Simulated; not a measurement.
# Ni2LaSi2, r2SCAN: a self-consistent calculation at fixed positions

Program: an electronic-structure code (development build), plane waves with its own PAW datasets. The cell matches entry 1537825 of the Crystallography Open Database, at 1.038 times its volume per atom.

## Input

Lengths are in Å, energies in eV and positions fractional. Keys for the starting density, mixing and convergence are left out.

```yaml
crystal:
  lattice:
    - [0.0, 4.15388, 0.0]
    - [4.15388, 0.0, 0.0]
    - [2.07694, 2.07694, -4.909131]
  atoms:
    - { symbol: Ni, position: [0.75, 0.25, 0.5] }
    - { symbol: Ni, position: [0.25, 0.75, 0.5] }
    - { symbol: La, position: [0.0, 0.0, 0.0] }
    - { symbol: Si, position: [0.375, 0.375, 0.25] }
    - { symbol: Si, position: [0.625, 0.625, 0.75] }
kpoints:
  mp_grid: { grid: [5, 5, 4], shift: [0.5, 0.5, 0.0] }
magnetization:
  spin_polarized: false
scf:
  occupations: { method: gaussian, width: 0.1921 }
  lower_state_search: "off"
hamiltonian:
  pseudopotentials: { kind: paw }
  xc: r2scan
basis:
  ecutwfc: 500
```

## Result

- Free energy: -19237.1485 eV per cell, -3847.4297 eV per atom (its zero depends on the PAW datasets)
- Energy extrapolated to zero smearing: -19237.1066 eV per cell
- Valence electrons: 55
- k-points at the start of the run: 33
- Spin: not polarised

Electrons near each atom are the smooth valence density's integral over a sphere (radii in Å: Ni 1.38, La 1.40, Si 1.40). The spheres may overlap, only waves up to 11 Å⁻¹ are summed, and the values aren't ionic charges.

| Atom | Electrons |
|---|---|
| Ni 1 | 17.81 |
| Ni 2 | 17.81 |
| La 3 | 8.23 |
| Si 4 | 3.60 |
| Si 5 | 3.60 |

Long-wave Fourier components of the smooth valence density, as its integral over the cell times exp(-iG·r), in electrons:

| h k l | d, Å | Re | Im |
|---|---|---|---|
| 0 0 1 | 4.909 | -24.9 | 0.00 |
| 0 1 0 | 3.826 | 3.04 | 0.00 |
| 0 1 1 | 3.826 | 3.04 | 0.00 |
| 1 0 0 | 3.826 | 3.04 | 0.00 |
| 1 0 1 | 3.826 | 3.04 | 0.00 |
| 1 1 1 | 2.937 | -21.2 | 0.00 |
| 1 -1 0 | 2.937 | -21.2 | 0.00 |
| 0 1 2 | 2.571 | 3.78 | 0.00 |
| 0 1 -1 | 2.571 | 3.77 | 0.00 |
| 1 0 2 | 2.571 | 3.78 | 0.00 |
| 1 0 -1 | 2.571 | 3.77 | 0.00 |
| 1 1 0 | 2.521 | 27.6 | 0.00 |
| 1 1 2 | 2.521 | 27.6 | 0.00 |
| 1 -1 1 | 2.521 | 27.6 | 0.00 |

This state isn't known to be the ground state.
